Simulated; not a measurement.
# As2Sb2La, r2SCAN: a self-consistent calculation at fixed positions

Program: an electronic-structure code (development build), plane waves with its own PAW datasets. The cell is a known structure type with other elements put in, at an estimated volume. It was generated, and needn't be a real material.

## Input

Lengths are in Å, energies in eV and positions fractional. Keys for the starting density, mixing and convergence are left out.

```yaml
crystal:
  lattice:
    - [2.324598, 4.026319, 0.0]
    - [-2.324598, 4.026319, 0.0]
    - [0.0, 0.0, 7.597319]
  atoms:
    - { symbol: As, position: [0.3333, 0.3334, 0.6297] }
    - { symbol: As, position: [0.6667, 0.6666, 0.3703] }
    - { symbol: Sb, position: [0.3333, 0.3334, 0.2387] }
    - { symbol: Sb, position: [0.6667, 0.6666, 0.7613] }
    - { symbol: La, position: [0.0, 0.0, 0.0] }
kpoints:
  mp_grid: { grid: [5, 5, 3], shift: [0.0, 0.0, 0.0] }
magnetization:
  spin_polarized: false
scf:
  occupations: { method: fermi_dirac, width: 0.0175 }
  lower_state_search: "off"
hamiltonian:
  pseudopotentials: { kind: paw }
  xc: r2scan
basis:
  ecutwfc: 500
```

## Result

- Free energy: -28992.1993 eV per cell, -5798.4399 eV per atom (its zero depends on the PAW datasets)
- Energy extrapolated to zero smearing: -28992.1973 eV per cell
- Valence electrons: 71
- k-points at the start of the run: 24
- Spin: not polarised

Electrons near each atom are the smooth valence density's integral over a sphere (radii in Å: As 1.40, Sb 1.40, La 1.40). The spheres may overlap, only waves up to 11 Å⁻¹ are summed, and the values aren't ionic charges.

| Atom | Electrons |
|---|---|
| As 1 | 13.84 |
| As 2 | 13.84 |
| Sb 3 | 13.13 |
| Sb 4 | 13.13 |
| La 5 | 8.21 |

Long-wave Fourier components of the smooth valence density, as its integral over the cell times exp(-iG·r), in electrons:

| h k l | d, Å | Re | Im |
|---|---|---|---|
| 0 0 1 | 7.597 | -8.09 | 0.00 |
| 0 1 0 | 4.026 | -16.7 | 0.00 |
| 1 1 0 | 4.026 | -16.7 | 0.00 |
| 1 0 0 | 4.026 | -16.7 | 0.00 |
| 0 0 2 | 3.799 | -16.6 | 0.00 |
| 0 1 1 | 3.558 | 8.50 | 0.00 |
| 0 1 -1 | 3.558 | 15.3 | 0.00 |
| 1 1 1 | 3.558 | 15.3 | 0.00 |
| 1 1 -1 | 3.558 | 8.49 | 0.00 |
| 1 0 1 | 3.558 | 8.49 | 0.00 |
| 1 0 -1 | 3.558 | 15.3 | 0.00 |
| 0 1 2 | 2.763 | -6.31 | 0.00 |
| 0 1 -2 | 2.763 | 30.6 | 0.00 |
| 1 1 2 | 2.763 | 30.6 | 0.00 |

This state isn't known to be the ground state.
